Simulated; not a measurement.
# Cl2N2Ti2, PBE: a self-consistent calculation at fixed positions

Program: an electronic-structure code (development build), plane waves with its own PAW datasets. The cell is strained, with displaced atoms. It was generated, and needn't be a real material.

## Input

Lengths are in Å, energies in eV and positions fractional. Keys for the starting density, mixing and convergence are left out.

```yaml
crystal:
  lattice:
    - [3.953386, 0.000775, -0.02409]
    - [0.000642, 3.228492, 0.021364]
    - [-0.047745, 0.051168, 7.746041]
  atoms:
    - { symbol: Cl, position: [0.999232, 0.982452, 0.34521] }
    - { symbol: Cl, position: [0.483995, 0.534761, 0.65158] }
    - { symbol: "N", position: [0.017618, 0.010657, 0.954755] }
    - { symbol: "N", position: [0.518708, 0.541675, 0.03434] }
    - { symbol: Ti, position: [0.021946, 0.535528, 0.110513] }
    - { symbol: Ti, position: [0.486297, 0.993269, 0.908532] }
kpoints:
  mp_grid: { grid: [5, 6, 3], shift: [0.5, 0.0, 0.5] }
magnetization:
  spin_polarized: false
scf:
  occupations: { method: fermi_dirac }
  lower_state_search: "off"
hamiltonian:
  pseudopotentials: { kind: paw }
  xc: pbe
basis:
  ecutwfc: 420
```

## Result

- Free energy: -7934.9555 eV per cell, -1322.4926 eV per atom (its zero depends on the PAW datasets)
- Energy extrapolated to zero smearing: -7934.9553 eV per cell
- Valence electrons: 48
- k-points at the start of the run: 46
- Spin: not polarised

Electrons near each atom are the smooth valence density's integral over a sphere (radii in Å: Cl 1.28, N 1.02, Ti 1.40). The spheres may overlap, only waves up to 11 Å⁻¹ are summed, and the values aren't ionic charges.

| Atom | Electrons |
|---|---|
| Cl 1 | 6.24 |
| Cl 2 | 6.21 |
| N 3 | 5.02 |
| N 4 | 5.14 |
| Ti 5 | 11.51 |
| Ti 6 | 12.03 |

Long-wave Fourier components of the smooth valence density, as its integral over the cell times exp(-iG·r), in electrons:

| h k l | d, Å | Re | Im |
|---|---|---|---|
| 0 0 1 | 7.745 | 19.4 | -0.73 |
| 1 0 0 | 3.953 | -0.06 | -2.37 |
| 0 0 2 | 3.873 | 8.94 | -0.25 |
| 1 0 -1 | 3.539 | -0.88 | 13.3 |
| 1 0 1 | 3.504 | -0.34 | -15.6 |
| 0 1 0 | 3.228 | 0.37 | 4.04 |
| 0 1 1 | 2.994 | 1.56 | 5.81 |
| 0 1 -1 | 2.966 | -0.09 | -2.78 |
| 1 0 -2 | 2.784 | -1.63 | 3.64 |
| 1 0 2 | 2.750 | -2.23 | -4.28 |
| 0 0 3 | 2.582 | 5.83 | 1.38 |
| 1 1 0 | 2.501 | -1.19 | -0.26 |
| 1 -1 0 | 2.500 | -1.49 | 0.01 |
| 0 1 2 | 2.496 | 2.99 | 19.5 |

This state isn't known to be the ground state.
